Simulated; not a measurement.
# Ba2Na2O6B2, PBE: a self-consistent calculation at fixed positions

Program: an electronic-structure code (development build), plane waves with its own PAW datasets. The cell is strained, with displaced atoms. It was generated, and needn't be a real material.

## Input

Lengths are in Å, energies in eV and positions fractional. Keys for the starting density, mixing and convergence are left out.

```yaml
crystal:
  lattice:
    - [4.409882, 2.61291, -0.089749]
    - [4.569706, -2.887893, 0.123136]
    - [0.871502, 0.206554, -5.983959]
  atoms:
    - { symbol: Ba, position: [0.656501, 0.671694, 0.270438] }
    - { symbol: Ba, position: [0.336215, 0.357882, 0.742193] }
    - { symbol: Na, position: [0.982774, 0.035086, 0.994861] }
    - { symbol: Na, position: [0.01274, 0.978551, 0.494954] }
    - { symbol: O, position: [0.762931, 0.790603, 0.827256] }
    - { symbol: O, position: [0.196485, 0.177652, 0.190087] }
    - { symbol: O, position: [0.817885, 0.373284, 0.737373] }
    - { symbol: O, position: [0.619843, 0.169873, 0.300022] }
    - { symbol: O, position: [0.166688, 0.627066, 0.274951] }
    - { symbol: O, position: [0.377305, 0.82989, 0.710862] }
    - { symbol: B, position: [0.662784, 0.66726, 0.756298] }
    - { symbol: B, position: [0.325125, 0.315156, 0.29343] }
kpoints:
  mp_grid: { grid: [4, 4, 3], shift: [0.0, 0.0, 0.5] }
magnetization:
  spin_polarized: false
scf:
  occupations: { method: cold, width: 0.113 }
  lower_state_search: "off"
hamiltonian:
  pseudopotentials: { kind: paw }
  xc: pbe
basis:
  ecutwfc: 420
```

## Result

- Free energy: -18600.0382 eV per cell, -1550.0032 eV per atom (its zero depends on the PAW datasets)
- Energy extrapolated to zero smearing: -18600.0382 eV per cell
- Valence electrons: 80
- k-points at the start of the run: 26
- Spin: not polarised

Electrons near each atom are the smooth valence density's integral over a sphere (radii in Å: Ba 1.40, Na 1.40, O 0.95, B 1.15). The spheres may overlap, only waves up to 11 Å⁻¹ are summed, and the values aren't ionic charges.

| Atom | Electrons |
|---|---|
| Ba 1 | 7.48 |
| Ba 2 | 7.48 |
| Na 3 | 8.61 |
| Na 4 | 8.63 |
| O 5 | 6.12 |
| O 6 | 5.83 |
| O 7 | 5.86 |
| O 8 | 5.89 |
| O 9 | 5.78 |
| O 10 | 5.89 |
| B 11 | 6.50 |
| B 12 | 4.90 |

Long-wave Fourier components of the smooth valence density, as its integral over the cell times exp(-iG·r), in electrons:

| h k l | d, Å | Re | Im |
|---|---|---|---|
| 0 0 1 | 5.974 | -1.57 | 0.05 |
| 0 1 0 | 4.817 | 8.00 | 0.32 |
| 1 0 0 | 4.524 | 6.34 | 0.44 |
| 1 1 0 | 4.437 | 5.58 | -2.28 |
| 1 0 1 | 3.871 | -2.69 | 0.60 |
| 1 1 1 | 3.836 | 3.73 | -2.05 |
| 0 1 1 | 3.768 | -3.23 | -3.76 |
| 0 1 -1 | 3.731 | 6.10 | 0.05 |
| 1 0 -1 | 3.389 | 8.87 | 3.66 |
| 1 1 -1 | 3.340 | -12.3 | -2.77 |
| 0 0 2 | 2.987 | -18.3 | 4.02 |
| 1 -1 0 | 2.740 | 12.1 | 1.08 |
| 1 2 0 | 2.683 | 13.7 | -3.96 |
| 1 0 2 | 2.666 | 8.54 | 0.29 |

This state isn't known to be the ground state.
